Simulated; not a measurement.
# Sm2Cl4, PBE +U: a self-consistent calculation at fixed positions

Program: an electronic-structure code (development build), plane waves with its own PAW datasets. The cell is a known structure type with other elements put in, at an estimated volume. It was generated, and needn't be a real material.

## Input

Lengths are in Å, energies in eV and positions fractional. Keys for the starting density, mixing and convergence are left out.

```yaml
crystal:
  lattice:
    - [3.47647132, 3.47647132, 0.0]
    - [-3.47647132, 3.47647132, 0.0]
    - [0.0, 0.0, 6.95294264]
  atoms:
    - { symbol: Sm, position: [0.0, 0.0, 0.0], spin: 6.0 }
    - { symbol: Sm, position: [0.5, 0.5, 0.5], spin: 6.0 }
    - { symbol: Cl, position: [0.5, 0.0, 0.25] }
    - { symbol: Cl, position: [0.0, 0.5, 0.75] }
    - { symbol: Cl, position: [0.5, 0.0, 0.75] }
    - { symbol: Cl, position: [0.0, 0.5, 0.25] }
kpoints:
  mp_grid: { grid: [4, 4, 3], shift: [0.5, 0.5, 0.5] }
magnetization:
  spin_polarized: true
scf:
  occupations: { method: gaussian, width: 0.0199 }
hamiltonian:
  pseudopotentials: { kind: paw }
  xc: pbe
  hubbard:
    projectors: all-electron-ortho-atomic
    sites: [{ species: Sm, l: f, u_eff: 7.42 }]
basis:
  ecutwfc: 420
```

## Result

- Free energy: -20820.6756 eV per cell, -3470.1126 eV per atom (its zero depends on the PAW datasets)
- Energy extrapolated to zero smearing: -20820.6756 eV per cell
- Valence electrons: 60
- k-points at the start of the run: 6
- Spin: collinear
- Total spin moment of the cell: about 12.0 μB

Electrons near each atom are the smooth valence density's integral over a sphere (radii in Å: Sm 1.40, Cl 1.28). The spheres may overlap, only waves up to 11 Å⁻¹ are summed, and the values aren't ionic charges. The spin moments are the program's own, from other spheres that don't overlap.

| Atom | Electrons | Spin moment, μB |
|---|---|---|
| Sm 1 | 13.75 | 5.90 |
| Sm 2 | 13.75 | 5.90 |
| Cl 3 | 6.26 | -0.01 |
| Cl 4 | 6.26 | -0.01 |
| Cl 5 | 6.26 | -0.01 |
| Cl 6 | 6.26 | -0.01 |

Long-wave Fourier components of the smooth valence density, as the integral over the cell of the density times exp(-iG·r), in electrons:

| h k l | d, Å | Re | Im |
|---|---|---|---|
| 0 1 1 | 4.014 | 22.1 | 0.00 |
| 0 1 -1 | 4.014 | 22.1 | 0.00 |
| 1 0 1 | 4.014 | 22.1 | 0.00 |
| 1 0 -1 | 4.014 | 22.1 | 0.00 |
| 0 0 2 | 3.477 | 2.97 | 0.00 |
| 1 1 0 | 3.477 | 2.97 | 0.00 |
| 1 -1 0 | 3.477 | 2.97 | 0.00 |
| 0 2 0 | 2.458 | 24.4 | 0.00 |
| 1 1 2 | 2.458 | 24.4 | 0.00 |
| 1 1 -2 | 2.458 | 24.4 | 0.00 |
| 1 -1 2 | 2.458 | 24.4 | 0.00 |
| 1 -1 -2 | 2.458 | 24.4 | 0.00 |
| 2 0 0 | 2.458 | 24.4 | 0.00 |
| 0 1 3 | 2.096 | 11.5 | 0.00 |

This state isn't known to be the ground state. An open f shell has many self-consistent states, and a run often ends in a higher one.
